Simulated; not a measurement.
# Ge2Rb2H2, r2SCAN: a self-consistent calculation at fixed positions

Program: an electronic-structure code (development build), plane waves with its own PAW datasets. The cell is a known structure type with other elements put in, at an estimated volume. It was generated, and needn't be a real material.

## Input

Lengths are in Å, energies in eV and positions fractional. Keys for the starting density, mixing and convergence are left out.

```yaml
crystal:
  lattice:
    - [4.333626, 0.0, 0.0]
    - [0.0, 4.333626, 0.0]
    - [0.0, 0.0, 7.066525]
  atoms:
    - { symbol: Ge, position: [0.25, 0.25, 0.6556] }
    - { symbol: Ge, position: [0.75, 0.75, 0.3444] }
    - { symbol: Rb, position: [0.25, 0.25, 0.196] }
    - { symbol: Rb, position: [0.75, 0.75, 0.804] }
    - { symbol: H, position: [0.75, 0.25, 0.0] }
    - { symbol: H, position: [0.25, 0.75, 0.0] }
kpoints:
  mp_grid: { grid: [4, 4, 3], shift: [0.5, 0.5, 0.5] }
magnetization:
  spin_polarized: false
scf:
  occupations: { method: fermi_dirac }
  lower_state_search: "off"
hamiltonian:
  pseudopotentials: { kind: paw }
  xc: r2scan
basis:
  ecutwfc: 500
```

## Result

- Free energy: -15188.3290 eV per cell, -2531.3882 eV per atom (its zero depends on the PAW datasets)
- Energy extrapolated to zero smearing: -15188.2936 eV per cell
- Valence electrons: 48
- k-points at the start of the run: 6
- Spin: not polarised

Electrons near each atom are the smooth valence density's integral over a sphere (radii in Å: Ge 1.40, Rb 1.40, H 0.66). The spheres may overlap, only waves up to 11 Å⁻¹ are summed, and the values aren't ionic charges.

| Atom | Electrons |
|---|---|
| Ge 1 | 12.40 |
| Ge 2 | 12.40 |
| Rb 3 | 7.58 |
| Rb 4 | 7.58 |
| H 5 | 0.60 |
| H 6 | 0.60 |

Long-wave Fourier components of the smooth valence density, as its integral over the cell times exp(-iG·r), in electrons:

| h k l | d, Å | Re | Im |
|---|---|---|---|
| 0 0 1 | 7.066 | -7.25 | 0.00 |
| 0 1 1 | 3.694 | 7.70 | 0.00 |
| 0 1 -1 | 3.694 | -7.70 | 0.00 |
| 1 0 1 | 3.694 | 7.70 | 0.00 |
| 1 0 -1 | 3.694 | -7.70 | 0.00 |
| 0 0 2 | 3.533 | -13.7 | 0.00 |
| 1 1 0 | 3.064 | -26.2 | 0.00 |
| 1 -1 0 | 3.064 | 26.2 | 0.00 |
| 1 1 1 | 2.811 | 9.18 | 0.00 |
| 1 1 -1 | 2.811 | 9.18 | 0.00 |
| 1 -1 1 | 2.811 | -9.18 | 0.00 |
| 1 -1 -1 | 2.811 | -9.18 | 0.00 |
| 0 1 2 | 2.738 | -21.4 | 0.00 |
| 0 1 -2 | 2.738 | 21.4 | 0.00 |

This state isn't known to be the ground state.
